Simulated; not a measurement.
# C2Ce4, r2SCAN: a self-consistent calculation at fixed positions

Program: an electronic-structure code (development build), plane waves with its own PAW datasets. The cell is disordered. It was generated, and needn't be a real material.

## Input

Lengths are in Å, energies in eV and positions fractional. Keys for the starting density, mixing and convergence are left out.

```yaml
crystal:
  lattice:
    - [5.76273, 0.910223, -0.822572]
    - [0.39072, 5.498266, 0.953671]
    - [-0.231368, 0.214137, 5.221685]
  atoms:
    - { symbol: C, position: [0.246954, 0.253668, 0.009906] }
    - { symbol: C, position: [0.018647, 0.930521, 0.815509] }
    - { symbol: Ce, position: [0.844998, 0.549181, 0.708781] }
    - { symbol: Ce, position: [0.000589, 0.002618, 0.293959] }
    - { symbol: Ce, position: [0.493814, 0.788289, 0.083602] }
    - { symbol: Ce, position: [0.49821, 0.184311, 0.500531] }
kpoints:
  mp_grid: { grid: [3, 4, 4], shift: [0.0, 0.0, 0.5] }
magnetization:
  spin_polarized: false
scf:
  occupations: { method: gaussian, width: 0.0115 }
  lower_state_search: standard
hamiltonian:
  pseudopotentials: { kind: paw }
  xc: r2scan
basis:
  ecutwfc: 500
```

## Result

- Free energy: -26857.5915 eV per cell, -4476.2652 eV per atom (its zero depends on the PAW datasets)
- Energy extrapolated to zero smearing: -26857.5911 eV per cell
- Valence electrons: 56
- k-points at the start of the run: 24
- Spin: not polarised

Electrons near each atom are the smooth valence density's integral over a sphere (radii in Å: C 1.06, Ce 1.40). The spheres may overlap, only waves up to 11 Å⁻¹ are summed, and the values aren't ionic charges.

| Atom | Electrons |
|---|---|
| C 1 | 3.39 |
| C 2 | 3.38 |
| Ce 3 | 9.36 |
| Ce 4 | 9.37 |
| Ce 5 | 9.37 |
| Ce 6 | 9.37 |

Long-wave Fourier components of the smooth valence density, as its integral over the cell times exp(-iG·r), in electrons:

| h k l | d, Å | Re | Im |
|---|---|---|---|
| 1 0 0 | 5.627 | -0.29 | 2.91 |
| 0 1 0 | 5.310 | 8.98 | 0.98 |
| 0 0 1 | 4.985 | -0.69 | -1.19 |
| 1 1 0 | 4.434 | -3.17 | -4.21 |
| 1 0 -1 | 4.237 | 5.06 | -8.60 |
| 0 1 1 | 4.197 | -0.80 | -2.31 |
| 1 -1 0 | 3.466 | 5.33 | -6.46 |
| 1 0 1 | 3.372 | -4.55 | -1.37 |
| 1 1 1 | 3.365 | -1.27 | -14.4 |
| 1 -1 -1 | 3.363 | -5.53 | 14.2 |
| 1 1 -1 | 3.263 | -0.44 | -1.91 |
| 0 1 -1 | 3.250 | -0.03 | 14.5 |
| 2 0 0 | 2.814 | 10.5 | 3.55 |
| 2 1 0 | 2.780 | 8.58 | -1.05 |

This state isn't known to be the ground state.
